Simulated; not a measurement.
# TiF4, HSE06: a self-consistent calculation at fixed positions

Program: an electronic-structure code (development build), plane waves with its own PAW datasets. The cell is a known structure type with other elements put in, at an estimated volume. It was generated, and needn't be a real material.

## Input

Lengths are in Å, energies in eV and positions fractional. Keys for the starting density, mixing and convergence are left out.

```yaml
crystal:
  lattice:
    - [0.0, 3.823884, 0.0]
    - [3.823884, 0.0, 0.0]
    - [1.911942, 1.911942, -3.743629]
  atoms:
    - { symbol: Ti, position: [0.0, 0.0, 0.0], spin: 1.0 }
    - { symbol: F, position: [0.237, 0.237, 0.526], spin: 0.0 }
    - { symbol: F, position: [0.763, 0.763, 0.474], spin: 0.0 }
    - { symbol: F, position: [0.5, 0.0, 0.0], spin: 0.0 }
    - { symbol: F, position: [0.0, 0.5, 0.0], spin: 0.0 }
kpoints:
  mp_grid: { grid: [3, 3, 3], shift: [0, 0, 0] }
magnetization:
  spin_polarized: true
scf:
  occupations: { method: cold, width: 0.0151 }
hamiltonian:
  pseudopotentials: { kind: paw }
  xc: hse06
basis:
  ecutwfc: 420
```

## Result

The hybrid ran on the mesh above. Its free energy and density were then corrected to a 5×5×5 mesh, by adding the change that a PBE run showed between the two meshes.

- Free energy: -5737.1758 eV per cell, -1147.4352 eV per atom (its zero depends on the PAW datasets)
- Valence electrons: 40
- k-points at the start of the run: 6
- Spin: collinear, with every site's spin moment under 0.01 μB

Electrons near each atom are the smooth valence density's integral over a sphere (radii in Å: Ti 1.40, F 0.96). The spheres may overlap, only waves up to 11 Å⁻¹ are summed, and the values aren't ionic charges.

| Atom | Electrons |
|---|---|
| Ti 1 | 12.45 |
| F 2 | 6.77 |
| F 3 | 6.77 |
| F 4 | 6.81 |
| F 5 | 6.81 |

Long-wave Fourier components of the smooth valence density, as the integral over the cell of the density times exp(-iG·r), in electrons:

| h k l | d, Å | Re | Im |
|---|---|---|---|
| 0 0 1 | 3.744 | 8.06 | 0.00 |
| 0 1 0 | 3.405 | 8.58 | 0.00 |
| 0 1 1 | 3.405 | 8.58 | 0.00 |
| 1 0 0 | 3.405 | 8.58 | 0.00 |
| 1 0 1 | 3.405 | 8.58 | 0.00 |
| 1 1 1 | 2.704 | 6.47 | 0.00 |
| 1 -1 0 | 2.704 | 6.47 | 0.00 |
| 1 1 0 | 2.192 | -12.2 | 0.00 |
| 1 1 2 | 2.192 | -12.2 | 0.00 |
| 1 -1 1 | 2.192 | -12.2 | 0.00 |
| 1 -1 -1 | 2.192 | -12.2 | 0.00 |
| 0 1 2 | 2.090 | 2.81 | 0.00 |
| 0 1 -1 | 2.090 | 2.81 | 0.00 |
| 1 0 2 | 2.090 | 2.81 | 0.00 |

This state isn't known to be the ground state. A hybrid can settle in a wrong state on a partly filled d or f shell, so these values are doubtful.
